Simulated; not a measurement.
# PtCs2Cl6, r2SCAN: a self-consistent calculation at fixed positions

Program: an electronic-structure code (development build), plane waves with its own PAW datasets. The cell is strained, with displaced atoms. It was generated, and needn't be a real material.

## Input

Lengths are in Å, energies in eV and positions fractional. Keys for the starting density, mixing and convergence are left out.

```yaml
crystal:
  lattice:
    - [0.005766, 5.084972, 5.07958]
    - [5.085938, 0.007225, 5.078121]
    - [5.08872, 5.086295, 0.004443]
  atoms:
    - { symbol: Pt, position: [0.972937, 0.983027, 0.019028] }
    - { symbol: Cs, position: [0.281282, 0.267706, 0.219455] }
    - { symbol: Cs, position: [0.694668, 0.7902, 0.783925] }
    - { symbol: Cl, position: [0.714691, 0.230978, 0.274698] }
    - { symbol: Cl, position: [0.215613, 0.795334, 0.220227] }
    - { symbol: Cl, position: [0.236807, 0.708049, 0.818983] }
    - { symbol: Cl, position: [0.770086, 0.191545, 0.757743] }
    - { symbol: Cl, position: [0.28122, 0.219985, 0.777315] }
    - { symbol: Cl, position: [0.799411, 0.746759, 0.204096] }
kpoints:
  mp_grid: { grid: [3, 3, 3], shift: [0.5, 0.5, 0.5] }
magnetization:
  spin_polarized: false
scf:
  occupations: { method: fermi_dirac }
  lower_state_search: "off"
hamiltonian:
  pseudopotentials: { kind: paw }
  xc: r2scan
basis:
  ecutwfc: 500
```

## Result

- Free energy: -30421.0220 eV per cell, -3380.1136 eV per atom (its zero depends on the PAW datasets)
- Energy extrapolated to zero smearing: -30421.0216 eV per cell
- Valence electrons: 78
- k-points at the start of the run: 14
- Spin: not polarised

Electrons near each atom are the smooth valence density's integral over a sphere (radii in Å: Pt 1.40, Cs 1.40, Cl 1.28). The spheres may overlap, only waves up to 11 Å⁻¹ are summed, and the values aren't ionic charges.

| Atom | Electrons |
|---|---|
| Pt 1 | 17.07 |
| Cs 2 | 6.72 |
| Cs 3 | 6.73 |
| Cl 4 | 6.15 |
| Cl 5 | 6.28 |
| Cl 6 | 6.18 |
| Cl 7 | 6.24 |
| Cl 8 | 6.17 |
| Cl 9 | 6.45 |

Long-wave Fourier components of the smooth valence density, as the integral over the cell of the density times exp(-iG·r), in electrons:

| h k l | d, Å | Re | Im |
|---|---|---|---|
| 1 1 1 | 5.874 | 15.3 | 2.37 |
| 0 0 1 | 5.867 | 23.5 | -1.98 |
| 1 0 0 | 5.865 | 13.5 | 2.04 |
| 0 1 0 | 5.863 | 20.1 | 1.45 |
| 0 1 1 | 5.084 | 14.0 | 6.06 |
| 1 0 1 | 5.082 | 13.7 | -4.86 |
| 1 1 0 | 5.077 | 13.0 | 11.5 |
| 1 1 2 | 3.597 | 11.8 | -0.77 |
| 2 1 1 | 3.594 | 11.0 | 6.58 |
| 1 2 1 | 3.594 | 10.4 | 0.27 |
| 1 0 -1 | 3.591 | 11.8 | 2.78 |
| 1 -1 0 | 3.591 | 11.5 | 0.03 |
| 0 1 -1 | 3.590 | 11.3 | 5.15 |
| 1 2 2 | 3.068 | 7.62 | 0.62 |

This state isn't known to be the ground state.
